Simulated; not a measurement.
# Zr2Te2Ge2, a composed functional: a self-consistent calculation at fixed positions

Program: an electronic-structure code (development build), plane waves with its own PAW datasets. The cell is a known structure type with other elements put in, at an estimated volume. It was generated, and needn't be a real material.

## Input

Lengths are in Å, energies in eV and positions fractional. Keys for the starting density, mixing and convergence are left out.

```yaml
crystal:
  lattice:
    - [3.863259, 0.0, 0.0]
    - [0.0, 3.863259, 0.0]
    - [0.0, 0.0, 8.485195]
  atoms:
    - { symbol: Zr, position: [0.0, 0.5, 0.241] }
    - { symbol: Zr, position: [0.5, 0.0, 0.759] }
    - { symbol: Te, position: [0.0, 0.5, 0.62] }
    - { symbol: Te, position: [0.5, 0.0, 0.38] }
    - { symbol: Ge, position: [0.0, 0.0, 0.0] }
    - { symbol: Ge, position: [0.5, 0.5, 0.0] }
kpoints:
  mp_grid: { grid: [3, 3, 1], shift: [0, 0, 0] }
magnetization:
  spin_polarized: false
scf:
  occupations: { method: fermi_dirac }
hamiltonian:
  pseudopotentials: { kind: paw }
  xc:
    exchange: pbe
    correlation: pbe
    exx: { coeff: 0.365, omega: 0.236 }
basis:
  ecutwfc: 420
```

## Result

The hybrid ran on the mesh above. Its free energy and density were then corrected to a 5×5×2 mesh, by adding the change that a PBE run showed between the two meshes.

- Free energy: -30945.2332 eV per cell, -5157.5389 eV per atom (its zero depends on the PAW datasets)
- Valence electrons: 84
- k-points at the start of the run: 3
- Spin: not polarised

Electrons near each atom are the smooth valence density's integral over a sphere (radii in Å: Zr 1.40, Te 1.40, Ge 1.40). The spheres may overlap, only waves up to 11 Å⁻¹ are summed, and the values aren't ionic charges.

| Atom | Electrons |
|---|---|
| Zr 1 | 9.96 |
| Zr 2 | 9.96 |
| Te 3 | 14.30 |
| Te 4 | 14.30 |
| Ge 5 | 13.13 |
| Ge 6 | 13.13 |

Long-wave Fourier components of the smooth valence density, as its integral over the cell times exp(-iG·r), in electrons:

| h k l | d, Å | Re | Im |
|---|---|---|---|
| 0 0 1 | 8.485 | 6.14 | 0.00 |
| 0 0 2 | 4.243 | 8.22 | 0.00 |
| 0 1 1 | 3.516 | 0.00 | -0.80 |
| 0 1 -1 | 3.516 | 0.00 | 0.80 |
| 1 0 1 | 3.516 | 0.00 | 0.80 |
| 1 0 -1 | 3.516 | 0.00 | -0.80 |
| 0 1 2 | 2.857 | 0.00 | 19.2 |
| 0 1 -2 | 2.857 | 0.00 | -19.2 |
| 1 0 2 | 2.857 | 0.00 | -19.2 |
| 1 0 -2 | 2.857 | 0.00 | 19.2 |
| 0 0 3 | 2.828 | 28.0 | 0.00 |
| 1 1 0 | 2.732 | -9.27 | 0.00 |
| 1 -1 0 | 2.732 | -9.27 | 0.00 |
| 1 1 1 | 2.600 | 29.2 | 0.00 |

This state isn't known to be the ground state.
